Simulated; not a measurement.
# NaCoRb2N6, PBE: a self-consistent calculation at fixed positions

Program: an electronic-structure code (development build), plane waves with its own PAW datasets. The cell is a known structure type with other elements put in, then strained and with its atoms displaced. It was generated, and needn't be a real material.

## Input

Lengths are in Å, energies in eV and positions fractional. Keys for the starting density, mixing and convergence are left out.

```yaml
crystal:
  lattice:
    - [-0.007989, 4.078803, 4.041412]
    - [4.049725, -0.014257, 4.047679]
    - [4.0365, 4.071845, -0.001031]
  atoms:
    - { symbol: Na, position: [0.481717, 0.493321, 0.529299] }
    - { symbol: Co, position: [0.963167, 0.999534, 0.024426] }
    - { symbol: Rb, position: [0.205459, 0.232161, 0.231553] }
    - { symbol: Rb, position: [0.784865, 0.774694, 0.758248] }
    - { symbol: "N", position: [0.734641, 0.251972, 0.212032] }
    - { symbol: "N", position: [0.26049, 0.733492, 0.245947] }
    - { symbol: "N", position: [0.233331, 0.701116, 0.783552] }
    - { symbol: "N", position: [0.801712, 0.249227, 0.700224] }
    - { symbol: "N", position: [0.252153, 0.255271, 0.743496] }
    - { symbol: "N", position: [0.768704, 0.756695, 0.198985] }
kpoints:
  mp_grid: { grid: [4, 4, 4], shift: [0.0, 0.5, 0.0] }
magnetization:
  spin_polarized: false
scf:
  occupations: { method: fermi_dirac }
  lower_state_search: "off"
hamiltonian:
  pseudopotentials: { kind: paw }
  xc: pbe
basis:
  ecutwfc: 420
```

## Result

- Free energy: -15430.3881 eV per cell, -1543.0388 eV per atom (its zero depends on the PAW datasets)
- Energy extrapolated to zero smearing: -15430.1931 eV per cell
- Valence electrons: 74
- k-points at the start of the run: 32
- Spin: not polarised

Electrons near each atom are the smooth valence density's integral over a sphere (radii in Å: Na 1.40, Co 1.39, Rb 1.40, N 1.02). The spheres may overlap, only waves up to 11 Å⁻¹ are summed, and the values aren't ionic charges.

| Atom | Electrons |
|---|---|
| Na 1 | 9.69 |
| Co 2 | 17.56 |
| Rb 3 | 7.63 |
| Rb 4 | 7.65 |
| N 5 | 4.49 |
| N 6 | 4.34 |
| N 7 | 4.40 |
| N 8 | 4.40 |
| N 9 | 4.36 |
| N 10 | 4.52 |

Long-wave Fourier components of the smooth valence density, as its integral over the cell times exp(-iG·r), in electrons:

| h k l | d, Å | Re | Im |
|---|---|---|---|
| 0 1 0 | 4.699 | 6.82 | -0.54 |
| 1 0 0 | 4.689 | 11.2 | 2.29 |
| 0 0 1 | 4.678 | 9.73 | -0.72 |
| 1 1 1 | 4.677 | 1.25 | 1.24 |
| 1 0 1 | 4.082 | 18.3 | 1.92 |
| 0 1 1 | 4.047 | 17.8 | -1.66 |
| 1 1 0 | 4.045 | 17.9 | 5.98 |
| 1 -1 0 | 2.882 | 20.2 | 5.36 |
| 0 1 -1 | 2.876 | 19.8 | 5.82 |
| 2 1 1 | 2.871 | 17.4 | 7.99 |
| 1 1 2 | 2.867 | 19.1 | -3.07 |
| 1 2 1 | 2.863 | 19.4 | -0.99 |
| 1 0 -1 | 2.859 | 18.7 | 5.32 |
| 1 -1 1 | 2.463 | 5.09 | 1.73 |

This state isn't known to be the ground state.
